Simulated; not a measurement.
# BC2N, a composed functional: a self-consistent calculation at fixed positions

Program: an electronic-structure code (development build), plane waves with its own PAW datasets. The cell is strained, with displaced atoms. It was generated, and needn't be a real material.

## Input

Lengths are in Å, energies in eV and positions fractional. Keys for the starting density, mixing and convergence are left out.

```yaml
crystal:
  lattice:
    - [2.516773, -0.020101, 0.00656]
    - [-0.019897, 2.517476, 0.04153]
    - [0.009309, 0.059532, 3.621254]
  atoms:
    - { symbol: B, position: [0.509801, 0.014208, 0.137135] }
    - { symbol: C, position: [0.001959, 0.010301, 0.87087] }
    - { symbol: C, position: [0.979584, 0.469832, 0.620606] }
    - { symbol: "N", position: [0.499863, 0.495146, 0.400773] }
kpoints:
  mp_grid: { grid: [5, 5, 4], shift: [0, 0, 0] }
magnetization:
  spin_polarized: false
scf:
  occupations: { method: cold, width: 0.0118 }
hamiltonian:
  pseudopotentials: { kind: paw }
  xc:
    exchange: pbe
    correlation: pbe
    exx: { coeff: 0.414, omega: 0.11 }
basis:
  ecutwfc: 420
```

## Result

The hybrid ran on the mesh above. Its free energy and density were then corrected to a 7×7×5 mesh, by adding the change that a PBE run showed between the two meshes.

- Free energy: -1042.2219 eV per cell, -260.5555 eV per atom (its zero depends on the PAW datasets)
- Valence electrons: 16
- k-points at the start of the run: 51
- Spin: not polarised

Electrons near each atom are the smooth valence density's integral over a sphere (radii in Å: B 1.15, C 1.06, N 1.02). The spheres may overlap, only waves up to 11 Å⁻¹ are summed, and the values aren't ionic charges.

| Atom | Electrons |
|---|---|
| B 1 | 4.25 |
| C 2 | 4.73 |
| C 3 | 4.78 |
| N 4 | 5.59 |

Long-wave Fourier components of the smooth valence density, as the integral over the cell of the density times exp(-iG·r), in electrons:

| h k l | d, Å | Re | Im |
|---|---|---|---|
| 0 0 1 | 3.620 | -1.76 | 0.38 |
| 1 0 0 | 2.517 | -0.14 | 0.27 |
| 0 1 0 | 2.516 | -1.48 | -0.64 |
| 0 1 1 | 2.099 | 4.44 | 1.12 |
| 1 0 1 | 2.072 | 1.40 | 3.66 |
| 1 0 -1 | 2.061 | 1.54 | -3.82 |
| 0 1 -1 | 2.035 | 3.88 | -0.87 |
| 0 0 2 | 1.810 | 0.47 | 1.36 |
| 1 -1 0 | 1.794 | 1.44 | 0.07 |
| 1 1 0 | 1.765 | 1.44 | -0.27 |
| 1 -1 -1 | 1.620 | -0.17 | 0.72 |
| 1 1 1 | 1.604 | -0.06 | -0.54 |
| 1 -1 1 | 1.595 | -0.40 | -0.63 |
| 1 1 -1 | 1.570 | -0.54 | 0.73 |

This state isn't known to be the ground state.
